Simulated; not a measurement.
# O2Eu2Os2, r2SCAN with spin-orbit coupling: a self-consistent calculation at fixed positions

Program: an electronic-structure code (development build), plane waves with its own PAW datasets. The cell is a known structure type with other elements put in, at an estimated volume. It was generated, and needn't be a real material.

## Input

Lengths are in Å, energies in eV and positions fractional. Keys for the starting density, mixing and convergence are left out.

```yaml
crystal:
  lattice:
    - [3.743618, 0.0, 0.0]
    - [0.0, 3.743618, 0.0]
    - [0.0, 0.0, 6.321828]
  atoms:
    - { symbol: O, position: [0.0, 0.0, 0.0] }
    - { symbol: O, position: [0.5, 0.5, 0.0] }
    - { symbol: Eu, position: [0.0, 0.5, 0.17], spin: 7, spin_axis: [1.0, 0.0, 0.0] }
    - { symbol: Eu, position: [0.5, 0.0, 0.83], spin: 7, spin_axis: [1.0, 0.0, 0.0] }
    - { symbol: Os, position: [0.0, 0.5, 0.63], spin: 2, spin_axis: [1.0, 0.0, 0.0] }
    - { symbol: Os, position: [0.5, 0.0, 0.37], spin: 2, spin_axis: [1.0, 0.0, 0.0] }
kpoints:
  mp_grid: { grid: [5, 5, 3], shift: [0.0, 0.0, 0.5] }
magnetization:
  noncollinear: true
  spin_orbit: true
scf:
  occupations: { method: methfessel_paxton, width: 0.1536 }
hamiltonian:
  pseudopotentials: { kind: paw_fr }
  xc: r2scan
basis:
  ecutwfc: 500
```

## Result

- Free energy: -41403.0284 eV per cell, -6900.5047 eV per atom (its zero depends on the PAW datasets)
- Energy extrapolated to zero smearing: -41403.0277 eV per cell
- Valence electrons: 78
- k-points at the start of the run: 18
- Spin: spinor wavefunctions
- Total spin moment of the cell: about (8.1, 0.0, 0.0) μB

Electrons near each atom are the smooth valence density's integral over a sphere (radii in Å: O 0.95, Eu 1.40, Os 1.40). The spheres may overlap, only waves up to 11 Å⁻¹ are summed, and the values aren't ionic charges. The spin moments are the program's own, under a smooth weight round each atom that overlaps its neighbours', so an atom can show some of a neighbour's spin and they needn't add up to the total.

| Atom | Electrons | Spin moment (x, y, z), μB |
|---|---|---|
| O 1 | 5.87 | 0.23, 0.00, 0.00 |
| O 2 | 5.87 | 0.23, 0.00, 0.00 |
| Eu 3 | 15.35 | 5.86, 0.00, 0.00 |
| Eu 4 | 15.35 | 5.86, 0.00, 0.00 |
| Os 5 | 14.58 | -1.56, 0.00, 0.00 |
| Os 6 | 14.58 | -1.56, 0.00, 0.00 |

Long-wave Fourier components of the smooth valence density, as its integral over the cell times exp(-iG·r), in electrons:

| h k l | d, Å | Re | Im |
|---|---|---|---|
| 0 0 1 | 6.322 | 6.17 | 0.00 |
| 0 1 1 | 3.221 | 0.00 | 3.93 |
| 0 1 -1 | 3.221 | 0.00 | -3.93 |
| 1 0 1 | 3.221 | 0.00 | -3.93 |
| 1 0 -1 | 3.221 | 0.00 | 3.93 |
| 0 0 2 | 3.161 | -2.52 | 0.00 |
| 1 1 0 | 2.647 | -24.6 | 0.00 |
| 1 -1 0 | 2.647 | -24.6 | 0.00 |
| 1 1 1 | 2.442 | 10.0 | 0.00 |
| 1 1 -1 | 2.442 | 10.0 | 0.00 |
| 1 -1 1 | 2.442 | 10.0 | 0.00 |
| 1 -1 -1 | 2.442 | 10.0 | 0.00 |
| 0 1 2 | 2.415 | 0.00 | 26.9 |
| 0 1 -2 | 2.415 | 0.00 | -26.9 |

This state isn't known to be the ground state.
